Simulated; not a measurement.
# CaClK2, r2SCAN: a self-consistent calculation at fixed positions

Program: an electronic-structure code (development build), plane waves with its own PAW datasets. The cell is a known structure type with other elements put in, at an estimated volume. It was generated, and needn't be a real material.

## Input

Lengths are in Å, energies in eV and positions fractional. Keys for the starting density, mixing and convergence are left out.

```yaml
crystal:
  lattice:
    - [2.4023, 4.160902, 0.0]
    - [-2.4023, 4.160902, 0.0]
    - [-2.4023, 1.386964, 7.853774]
  atoms:
    - { symbol: Ca, position: [0.5, 0.0, 0.5] }
    - { symbol: Cl, position: [0.0, 0.0, 0.0] }
    - { symbol: K, position: [0.245, 0.51, 0.735] }
    - { symbol: K, position: [0.755, 0.49, 0.265] }
kpoints:
  mp_grid: { grid: [5, 5, 3], shift: [0.0, 0.5, 0.5] }
magnetization:
  spin_polarized: false
scf:
  occupations: { method: fermi_dirac, width: 0.1461 }
  lower_state_search: "off"
hamiltonian:
  pseudopotentials: { kind: paw }
  xc: r2scan
basis:
  ecutwfc: 500
```

## Result

- Free energy: -5991.5963 eV per cell, -1497.8991 eV per atom (its zero depends on the PAW datasets)
- Energy extrapolated to zero smearing: -5991.4850 eV per cell
- Valence electrons: 35
- k-points at the start of the run: 24
- Spin: not polarised

Electrons near each atom are the smooth valence density's integral over a sphere (radii in Å: Ca 1.40, Cl 1.28, K 1.40). The spheres may overlap, only waves up to 11 Å⁻¹ are summed, and the values aren't ionic charges.

| Atom | Electrons |
|---|---|
| Ca 1 | 8.38 |
| Cl 2 | 6.17 |
| K 3 | 7.85 |
| K 4 | 7.85 |

Long-wave Fourier components of the smooth valence density, as its integral over the cell times exp(-iG·r), in electrons:

| h k l | d, Å | Re | Im |
|---|---|---|---|
| 0 0 1 | 7.854 | -3.99 | 0.00 |
| 0 1 1 | 4.098 | -1.22 | 0.00 |
| 1 1 0 | 4.098 | -1.22 | 0.00 |
| 1 0 0 | 4.098 | -1.22 | 0.00 |
| 0 0 2 | 3.927 | -0.16 | 0.00 |
| 0 1 0 | 3.923 | -0.80 | 0.00 |
| 1 1 1 | 3.923 | -0.79 | 0.00 |
| 1 0 -1 | 3.923 | -0.79 | 0.00 |
| 0 1 2 | 3.398 | 21.2 | 0.00 |
| 1 1 -1 | 3.398 | 21.2 | 0.00 |
| 1 0 1 | 3.398 | 21.2 | 0.00 |
| 0 1 -1 | 3.119 | -0.46 | 0.00 |
| 1 1 2 | 3.119 | -0.47 | 0.00 |
| 1 0 -2 | 3.119 | -0.47 | 0.00 |

This state isn't known to be the ground state.
